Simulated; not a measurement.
# O3BrRb4Hg2, PBE: a self-consistent calculation at fixed positions

Program: an electronic-structure code (development build), plane waves with its own PAW datasets. The cell is a crystal's, with a point defect. It was generated, and needn't be a real material.

## Input

Lengths are in Å, energies in eV and positions fractional. Keys for the starting density, mixing and convergence are left out.

```yaml
crystal:
  lattice:
    - [-1.964105, 2.129939, 6.932698]
    - [4.159247, 0.00291, 0.066397]
    - [0.005819, 8.384485, 0.041065]
  atoms:
    - { symbol: O, position: [0.266116, 0.139979, 0.928675] }
    - { symbol: Br, position: [0.277119, 0.138341, 0.449084] }
    - { symbol: O, position: [0.723194, 0.870854, 0.570856] }
    - { symbol: O, position: [0.710011, 0.856828, 0.081732] }
    - { symbol: Rb, position: [0.669887, 0.350206, 0.329278] }
    - { symbol: Rb, position: [0.681161, 0.350256, 0.835736] }
    - { symbol: Rb, position: [0.313106, 0.696772, 0.168103] }
    - { symbol: Rb, position: [0.320398, 0.637141, 0.658228] }
    - { symbol: Hg, position: [0.00981, 0.991318, 0.001781] }
    - { symbol: Hg, position: [0.988342, 0.018279, 0.497627] }
kpoints:
  mp_grid: { grid: [3, 5, 3], shift: [0.0, 0.0, 0.5] }
magnetization:
  spin_polarized: false
scf:
  occupations: { method: fermi_dirac }
  lower_state_search: "off"
hamiltonian:
  pseudopotentials: { kind: paw }
  xc: pbe
basis:
  ecutwfc: 420
```

## Result

- Free energy: -45177.8020 eV per cell, -4517.7802 eV per atom (its zero depends on the PAW datasets)
- Energy extrapolated to zero smearing: -45177.7388 eV per cell
- Valence electrons: 101
- k-points at the start of the run: 23
- Spin: not polarised

Electrons near each atom are the smooth valence density's integral over a sphere (radii in Å: O 0.95, Br 1.40, Rb 1.40, Hg 1.40). The spheres may overlap, only waves up to 11 Å⁻¹ are summed, and the values aren't ionic charges.

| Atom | Electrons |
|---|---|
| O 1 | 5.72 |
| Br 2 | 7.07 |
| O 3 | 5.67 |
| O 4 | 5.54 |
| Rb 5 | 7.54 |
| Rb 6 | 7.48 |
| Rb 7 | 7.53 |
| Rb 8 | 7.58 |
| Hg 9 | 19.10 |
| Hg 10 | 19.42 |

Long-wave Fourier components of the smooth valence density, as its integral over the cell times exp(-iG·r), in electrons:

| h k l | d, Å | Re | Im |
|---|---|---|---|
| 0 0 1 | 8.005 | -0.84 | -0.67 |
| 1 0 0 | 6.953 | 19.1 | -0.20 |
| 1 0 1 | 6.249 | 1.08 | -1.69 |
| 1 0 -1 | 4.614 | -0.64 | -2.30 |
| 1 0 2 | 4.025 | 29.9 | -0.16 |
| 0 1 0 | 4.019 | 30.8 | 0.22 |
| 0 0 2 | 4.003 | 31.9 | -2.08 |
| 1 -1 0 | 3.949 | 30.7 | 1.36 |
| 0 1 1 | 3.710 | 3.23 | 0.93 |
| 1 -1 1 | 3.678 | -0.26 | -4.31 |
| 2 0 1 | 3.604 | -2.18 | -6.28 |
| 0 1 -1 | 3.485 | -0.73 | 2.85 |
| 2 0 0 | 3.476 | -2.42 | -2.23 |
| 1 -1 -1 | 3.418 | 0.35 | -7.21 |

This state isn't known to be the ground state.
